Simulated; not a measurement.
# Li6Hg2, a composed functional: a self-consistent calculation at fixed positions

Program: an electronic-structure code (development build), plane waves with its own PAW datasets. The cell is strained, with displaced atoms. It was generated, and needn't be a real material.

## Input

Lengths are in Å, energies in eV and positions fractional. Keys for the starting density, mixing and convergence are left out.

```yaml
crystal:
  lattice:
    - [-3.449478, 6.539936, 3.260387]
    - [3.328756, -0.023665, 3.186995]
    - [3.412102, 3.304785, -0.107011]
  atoms:
    - { symbol: Li, position: [0.125754, 0.366653, 0.249937] }
    - { symbol: Li, position: [0.632212, 0.862893, 0.251345] }
    - { symbol: Li, position: [0.373662, 0.120708, 0.748278] }
    - { symbol: Li, position: [0.879376, 0.610277, 0.742843] }
    - { symbol: Hg, position: [0.001174, 0.002633, 0.995277] }
    - { symbol: Hg, position: [0.511712, 0.510673, 0.990389] }
    - { symbol: Li, position: [0.247556, 0.751523, 0.499258] }
    - { symbol: Li, position: [0.750013, 0.259764, 0.506621] }
kpoints:
  mp_grid: { grid: [1, 3, 3], shift: [0, 0, 0] }
magnetization:
  spin_polarized: false
scf:
  occupations: { method: fermi_dirac, width: 0.0526 }
hamiltonian:
  pseudopotentials: { kind: paw }
  xc: { exchange: pbe, correlation: pbe, exx: { coeff: 0.077 } }
basis:
  ecutwfc: 420
```

## Result

The hybrid ran on the mesh above. Its free energy and density were then corrected to a 3×5×5 mesh, by adding the change that a PBE run showed between the two meshes.

- Free energy: -28857.6362 eV per cell, -3607.2045 eV per atom (its zero depends on the PAW datasets)
- Valence electrons: 58
- k-points at the start of the run: 5
- Spin: not polarised

Electrons near each atom are the smooth valence density's integral over a sphere (radii in Å: Li 1.40, Hg 1.40). The spheres may overlap, only waves up to 11 Å⁻¹ are summed, and the values aren't ionic charges.

| Atom | Electrons |
|---|---|
| Li 1 | 2.64 |
| Li 2 | 2.66 |
| Li 3 | 2.63 |
| Li 4 | 2.67 |
| Hg 5 | 18.58 |
| Hg 6 | 18.57 |
| Li 7 | 2.51 |
| Li 8 | 2.53 |

Long-wave Fourier components of the smooth valence density, as its integral over the cell times exp(-iG·r), in electrons:

| h k l | d, Å | Re | Im |
|---|---|---|---|
| 1 0 0 | 7.692 | 0.24 | 1.24 |
| 1 0 1 | 4.024 | -0.06 | 0.47 |
| 0 1 1 | 4.020 | 0.40 | 0.17 |
| 0 1 0 | 3.922 | -0.22 | 0.69 |
| 0 0 1 | 3.920 | 25.6 | 1.43 |
| 2 0 0 | 3.846 | 25.2 | -2.46 |
| 1 -1 0 | 3.793 | 25.4 | -0.13 |
| 1 1 1 | 3.754 | 25.3 | -0.90 |
| 1 -1 -1 | 3.398 | 23.5 | -0.24 |
| 2 0 1 | 3.293 | 22.9 | -0.80 |
| 1 1 0 | 3.256 | 22.6 | -2.64 |
| 1 0 -1 | 3.128 | 0.03 | 1.20 |
| 2 -1 0 | 3.045 | -0.24 | 1.02 |
| 2 1 1 | 2.964 | -0.14 | 2.00 |

This state isn't known to be the ground state.
